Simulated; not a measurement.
# N8Gd6, r2SCAN: a self-consistent calculation at fixed positions

Program: an electronic-structure code (development build), plane waves with its own PAW datasets. The cell is a known structure type with other elements put in, at an estimated volume. It was generated, and needn't be a real material.

## Input

Lengths are in Å, energies in eV and positions fractional. Keys for the starting density, mixing and convergence are left out.

```yaml
crystal:
  lattice:
    - [-3.841599, 3.841599, 3.841599]
    - [3.841599, -3.841599, 3.841599]
    - [3.841599, 3.841599, -3.841599]
  atoms:
    - { symbol: "N", position: [0.5552, 0.5552, 0.5552] }
    - { symbol: "N", position: [0.4448, 0.5, 0.0] }
    - { symbol: "N", position: [0.5, 0.0, 0.9448] }
    - { symbol: "N", position: [0.0, 0.4448, 0.5] }
    - { symbol: "N", position: [0.9448, 0.5, 0.0] }
    - { symbol: "N", position: [0.0552, 0.0552, 0.0552] }
    - { symbol: "N", position: [0.0, 0.9448, 0.5] }
    - { symbol: "N", position: [0.5, 0.0, 0.4448] }
    - { symbol: Gd, position: [0.25, 0.125, 0.875] }
    - { symbol: Gd, position: [0.875, 0.25, 0.125] }
    - { symbol: Gd, position: [0.75, 0.375, 0.625] }
    - { symbol: Gd, position: [0.625, 0.75, 0.375] }
    - { symbol: Gd, position: [0.125, 0.875, 0.25] }
    - { symbol: Gd, position: [0.375, 0.625, 0.75] }
kpoints:
  mp_grid: { grid: [4, 4, 4], shift: [0.0, 0.0, 0.0] }
magnetization:
  spin_polarized: false
scf:
  occupations: { method: gaussian, width: 0.2002 }
  lower_state_search: standard
hamiltonian:
  pseudopotentials: { kind: paw }
  xc: r2scan
basis:
  ecutwfc: 500
```

## Result

- Free energy: -59112.3302 eV per cell, -4222.3093 eV per atom (its zero depends on the PAW datasets)
- Energy extrapolated to zero smearing: -59112.1089 eV per cell
- Valence electrons: 148
- k-points at the start of the run: 36 (the crystal's symmetry wasn't imposed)
- Spin: not polarised

Electrons near each atom are the smooth valence density's integral over a sphere (radii in Å: N 1.02, Gd 1.40). The spheres may overlap, only waves up to 11 Å⁻¹ are summed, and the values aren't ionic charges.

| Atom | Electrons |
|---|---|
| N 1 | 4.96 |
| N 2 | 4.96 |
| N 3 | 4.96 |
| N 4 | 4.97 |
| N 5 | 4.97 |
| N 6 | 4.97 |
| N 7 | 4.97 |
| N 8 | 4.96 |
| Gd 9 | 16.49 |
| Gd 10 | 16.49 |
| Gd 11 | 16.49 |
| Gd 12 | 16.49 |
| Gd 13 | 16.49 |
| Gd 14 | 16.49 |

Long-wave Fourier components of the smooth valence density, as its integral over the cell times exp(-iG·r), in electrons:

| h k l | d, Å | Re | Im |
|---|---|---|---|
| 1 -1 0 | 5.433 | 0.02 | -0.01 |
| 0 1 0 | 5.433 | -0.02 | -0.01 |
| 1 1 -1 | 3.842 | 0.02 | 0.02 |
| 1 -1 1 | 3.842 | -0.02 | 0.02 |
| 0 1 1 | 3.137 | 20.1 | -35.5 |
| 0 1 -2 | 3.137 | 20.1 | -35.5 |
| 0 2 -1 | 3.137 | -20.1 | -35.5 |
| 1 0 -2 | 3.137 | -20.1 | 35.5 |
| 1 1 -2 | 3.137 | -20.1 | 35.5 |
| 1 -2 0 | 3.137 | 20.2 | -35.5 |
| 1 -2 1 | 3.137 | -20.1 | 35.5 |
| 2 0 -1 | 3.137 | 20.1 | 35.5 |
| 2 -1 0 | 3.137 | -20.1 | -35.5 |
| 2 -1 -1 | 3.137 | -20.1 | -35.5 |

This state isn't known to be the ground state.
